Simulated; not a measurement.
# Mn3Rh3V3, a composed functional: a self-consistent calculation at fixed positions

Program: an electronic-structure code (development build), plane waves with its own PAW datasets. The cell is a known structure type with other elements put in, at an estimated volume. It was generated, and needn't be a real material.

## Input

Lengths are in Å, energies in eV and positions fractional. Keys for the starting density, mixing and convergence are left out.

```yaml
crystal:
  lattice:
    - [6.209238, 0.0, 0.0]
    - [-3.104619, 5.377361, 0.0]
    - [0.0, 0.0, 3.557715]
  atoms:
    - { symbol: Mn, position: [0.58, 0.0, 0.5] }
    - { symbol: Mn, position: [0.42, 0.42, 0.5] }
    - { symbol: Mn, position: [0.0, 0.58, 0.5] }
    - { symbol: Rh, position: [0.255, 0.0, 0.0] }
    - { symbol: Rh, position: [0.745, 0.745, 0.0] }
    - { symbol: Rh, position: [0.0, 0.255, 0.0] }
    - { symbol: V, position: [0.0, 0.0, 0.5] }
    - { symbol: V, position: [0.3333, 0.6667, 0.0] }
    - { symbol: V, position: [0.6667, 0.3333, 0.0] }
kpoints:
  mp_grid: { grid: [4, 4, 5], shift: [0.0, 0.0, 0.0] }
magnetization:
  spin_polarized: false
scf:
  occupations: { method: fermi_dirac }
  lower_state_search: "off"
hamiltonian:
  pseudopotentials: { kind: paw }
  xc: { exchange: r2scan, correlation: pbesol }
basis:
  ecutwfc: 500
```

## Result

- Free energy: -39751.4443 eV per cell, -4416.8271 eV per atom (its zero depends on the PAW datasets)
- Energy extrapolated to zero smearing: -39751.2482 eV per cell
- Valence electrons: 135
- k-points at the start of the run: 21
- Spin: not polarised

Electrons near each atom are the smooth valence density's integral over a sphere (radii in Å: Mn 1.40, Rh 1.40, V 1.40). The spheres may overlap, only waves up to 11 Å⁻¹ are summed, and the values aren't ionic charges.

| Atom | Electrons |
|---|---|
| Mn 1 | 14.62 |
| Mn 2 | 14.62 |
| Mn 3 | 14.62 |
| Rh 4 | 16.77 |
| Rh 5 | 16.77 |
| Rh 6 | 16.77 |
| V 7 | 13.05 |
| V 8 | 12.78 |
| V 9 | 12.78 |

Long-wave Fourier components of the smooth valence density, as its integral over the cell times exp(-iG·r), in electrons:

| h k l | d, Å | Re | Im |
|---|---|---|---|
| 0 1 0 | 5.377 | 3.70 | 0.00 |
| 1 0 0 | 5.377 | 3.70 | 0.00 |
| 1 -1 0 | 5.377 | 3.69 | 0.00 |
| 0 0 1 | 3.558 | 11.4 | 0.00 |
| 1 1 0 | 3.105 | 0.95 | -3.52 |
| 1 -2 0 | 3.105 | 0.95 | -3.52 |
| 2 -1 0 | 3.105 | 0.95 | 3.52 |
| 0 1 1 | 2.967 | 1.20 | 0.00 |
| 0 1 -1 | 2.967 | 1.20 | 0.00 |
| 1 0 1 | 2.967 | 1.20 | 0.00 |
| 1 0 -1 | 2.967 | 1.20 | 0.00 |
| 1 -1 1 | 2.967 | 1.19 | 0.00 |
| 1 -1 -1 | 2.967 | 1.19 | 0.00 |
| 0 2 0 | 2.689 | 10.3 | 0.00 |

This state isn't known to be the ground state.
